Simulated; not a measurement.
# CsHgCl3, PBE0: a self-consistent calculation at fixed positions

Program: an electronic-structure code (development build), plane waves with its own PAW datasets. The cell is strained, with displaced atoms. It was generated, and needn't be a real material.

## Input

Lengths are in Å, energies in eV and positions fractional. Keys for the starting density, mixing and convergence are left out.

```yaml
crystal:
  lattice:
    - [5.379932, 0.06781, 0.013058]
    - [0.06781, 5.420016, 0.00582]
    - [0.013058, 0.00582, 5.314606]
  atoms:
    - { symbol: Cs, position: [0.01554, 0.96656, 0.945271] }
    - { symbol: Hg, position: [0.508615, 0.518319, 0.521823] }
    - { symbol: Cl, position: [0.009624, 0.492238, 0.5051] }
    - { symbol: Cl, position: [0.508521, 0.983678, 0.476183] }
    - { symbol: Cl, position: [0.511873, 0.527832, 0.983931] }
kpoints:
  mp_grid: { grid: [2, 2, 2], shift: [0, 0, 0] }
magnetization:
  spin_polarized: false
scf:
  occupations: { method: fermi_dirac }
hamiltonian:
  pseudopotentials: { kind: paw }
  xc: pbe0
basis:
  ecutwfc: 420
```

## Result

The hybrid ran on the mesh above. Its free energy and density were then corrected to a 4×4×4 mesh, by adding the change that a PBE run showed between the two meshes.

- Free energy: -22735.5063 eV per cell, -4547.1013 eV per atom (its zero depends on the PAW datasets)
- Valence electrons: 50
- k-points at the start of the run: 8
- Spin: not polarised

Electrons near each atom are the smooth valence density's integral over a sphere (radii in Å: Cs 1.40, Hg 1.40, Cl 1.28). The spheres may overlap, only waves up to 11 Å⁻¹ are summed, and the values aren't ionic charges.

| Atom | Electrons |
|---|---|
| Cs 1 | 6.68 |
| Hg 2 | 18.37 |
| Cl 3 | 6.23 |
| Cl 4 | 6.23 |
| Cl 5 | 6.26 |

Long-wave Fourier components of the smooth valence density, as its integral over the cell times exp(-iG·r), in electrons:

| h k l | d, Å | Re | Im |
|---|---|---|---|
| 0 1 0 | 5.419 | -16.4 | 4.55 |
| 1 0 0 | 5.379 | -16.4 | 0.70 |
| 0 0 1 | 5.315 | -16.6 | 4.26 |
| 1 1 0 | 3.866 | 14.0 | -3.33 |
| 0 1 1 | 3.798 | 13.3 | -2.12 |
| 0 1 -1 | 3.790 | 14.4 | 1.60 |
| 1 0 1 | 3.790 | 13.8 | -0.97 |
| 1 0 -1 | 3.771 | 13.7 | -0.61 |
| 1 -1 0 | 3.770 | 14.0 | 1.28 |
| 1 1 1 | 3.134 | 1.80 | 5.39 |
| 1 1 -1 | 3.119 | 1.25 | -1.91 |
| 1 -1 1 | 3.078 | 1.34 | 1.28 |
| 1 -1 -1 | 3.072 | 0.83 | -5.83 |
| 0 2 0 | 2.709 | 22.0 | -1.77 |

This state isn't known to be the ground state.
